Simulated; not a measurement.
# In3Mg, PBE: a self-consistent calculation at fixed positions

Program: an electronic-structure code (development build), plane waves with its own PAW datasets. The cell is a known structure type with other elements put in, at an estimated volume. It was generated, and needn't be a real material.

## Input

Lengths are in Å, energies in eV and positions fractional. Keys for the starting density, mixing and convergence are left out.

```yaml
crystal:
  lattice:
    - [4.520788, 0.0, 0.0]
    - [0.0, 4.520788, 0.0]
    - [0.0, 0.0, 4.520788]
  atoms:
    - { symbol: In, position: [0.0, 0.5, 0.5] }
    - { symbol: In, position: [0.5, 0.0, 0.5] }
    - { symbol: In, position: [0.5, 0.5, 0.0] }
    - { symbol: Mg, position: [0.0, 0.0, 0.0] }
kpoints:
  mp_grid: { grid: [4, 4, 4], shift: [0.0, 0.0, 0.0] }
magnetization:
  spin_polarized: false
scf:
  occupations: { method: fermi_dirac, width: 0.0155 }
  lower_state_search: "off"
hamiltonian:
  pseudopotentials: { kind: paw }
  xc: pbe
basis:
  ecutwfc: 420
```

## Result

- Free energy: -18717.3276 eV per cell, -4679.3319 eV per atom (its zero depends on the PAW datasets)
- Energy extrapolated to zero smearing: -18717.3248 eV per cell
- Valence electrons: 49
- k-points at the start of the run: 10
- Spin: not polarised

Electrons near each atom are the smooth valence density's integral over a sphere (radii in Å: In 1.40, Mg 1.40). The spheres may overlap, only waves up to 11 Å⁻¹ are summed, and the values aren't ionic charges.

| Atom | Electrons |
|---|---|
| In 1 | 11.48 |
| In 2 | 11.48 |
| In 3 | 11.48 |
| Mg 4 | 8.84 |

Long-wave Fourier components of the smooth valence density, as its integral over the cell times exp(-iG·r), in electrons:

| h k l | d, Å | Re | Im |
|---|---|---|---|
| 0 0 1 | 4.521 | -1.69 | 0.00 |
| 0 1 0 | 4.521 | -1.69 | 0.00 |
| 1 0 0 | 4.521 | -1.69 | 0.00 |
| 0 1 1 | 3.197 | -0.77 | 0.00 |
| 0 1 -1 | 3.197 | -0.77 | 0.00 |
| 1 0 1 | 3.197 | -0.77 | 0.00 |
| 1 0 -1 | 3.197 | -0.77 | 0.00 |
| 1 1 0 | 3.197 | -0.77 | 0.00 |
| 1 -1 0 | 3.197 | -0.77 | 0.00 |
| 1 1 1 | 2.610 | 26.3 | 0.00 |
| 1 1 -1 | 2.610 | 26.3 | 0.00 |
| 1 -1 1 | 2.610 | 26.3 | 0.00 |
| 1 -1 -1 | 2.610 | 26.3 | 0.00 |
| 0 0 2 | 2.260 | 22.8 | 0.00 |

This state isn't known to be the ground state.
